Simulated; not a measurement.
# Nd4O6, r2SCAN: a self-consistent calculation at fixed positions

Program: an electronic-structure code (development build), plane waves with its own PAW datasets. The cell is a known structure type with other elements put in, at an estimated volume. It was generated, and needn't be a real material.

## Input

Lengths are in Å, energies in eV and positions fractional. Keys for the starting density, mixing and convergence are left out.

```yaml
crystal:
  lattice:
    - [2.843666, 4.925364, 0.0]
    - [-2.843666, 4.925364, 0.0]
    - [0.0, -3.283572, 5.119516]
  atoms:
    - { symbol: Nd, position: [0.35596, 0.35596, 0.06788] }
    - { symbol: Nd, position: [0.14404, 0.14404, 0.43212] }
    - { symbol: Nd, position: [0.64404, 0.64404, 0.93212] }
    - { symbol: Nd, position: [0.85596, 0.85596, 0.56788] }
    - { symbol: O, position: [0.5526, 0.9474, 0.75] }
    - { symbol: O, position: [0.25, 0.5526, 0.75] }
    - { symbol: O, position: [0.9474, 0.25, 0.75] }
    - { symbol: O, position: [0.4474, 0.0526, 0.25] }
    - { symbol: O, position: [0.75, 0.4474, 0.25] }
    - { symbol: O, position: [0.0526, 0.75, 0.25] }
kpoints:
  mp_grid: { grid: [4, 4, 4], shift: [0.0, 0.0, 0.5] }
magnetization:
  spin_polarized: false
scf:
  occupations: { method: gaussian, width: 0.2013 }
  lower_state_search: standard
hamiltonian:
  pseudopotentials: { kind: paw }
  xc: r2scan
basis:
  ecutwfc: 500
```

## Result

- Free energy: -32799.9735 eV per cell, -3279.9973 eV per atom (its zero depends on the PAW datasets)
- Energy extrapolated to zero smearing: -32799.6901 eV per cell
- Valence electrons: 92
- k-points at the start of the run: 10
- Spin: not polarised

Electrons near each atom are the smooth valence density's integral over a sphere (radii in Å: Nd 1.40, O 0.95). The spheres may overlap, only waves up to 11 Å⁻¹ are summed, and the values aren't ionic charges.

| Atom | Electrons |
|---|---|
| Nd 1 | 11.84 |
| Nd 2 | 11.84 |
| Nd 3 | 11.84 |
| Nd 4 | 11.84 |
| O 5 | 5.79 |
| O 6 | 5.79 |
| O 7 | 5.79 |
| O 8 | 5.79 |
| O 9 | 5.79 |
| O 10 | 5.79 |

Long-wave Fourier components of the smooth valence density, as the integral over the cell of the density times exp(-iG·r), in electrons:

| h k l | d, Å | Re | Im |
|---|---|---|---|
| 0 1 -1 | 4.146 | -12.4 | 0.00 |
| 1 0 -1 | 4.146 | -12.4 | 0.00 |
| 1 1 0 | 4.146 | -12.4 | 0.00 |
| 0 1 1 | 3.028 | -20.4 | 0.00 |
| 1 1 -2 | 3.028 | -20.4 | 0.00 |
| 1 0 1 | 3.028 | -20.4 | 0.00 |
| 1 -1 0 | 2.844 | 11.9 | 0.00 |
| 1 2 -1 | 2.844 | 11.9 | 0.00 |
| 2 1 -1 | 2.844 | 11.9 | 0.00 |
| 0 0 2 | 2.560 | -10.4 | 0.00 |
| 1 2 -2 | 2.486 | 19.8 | 0.00 |
| 1 -1 1 | 2.486 | -19.8 | 0.00 |
| 1 -1 -1 | 2.486 | 19.8 | 0.00 |
| 2 1 -2 | 2.486 | -19.8 | 0.00 |

This state isn't known to be the ground state. Spin polarisation was switched off, and a magnetic state may lie much lower.
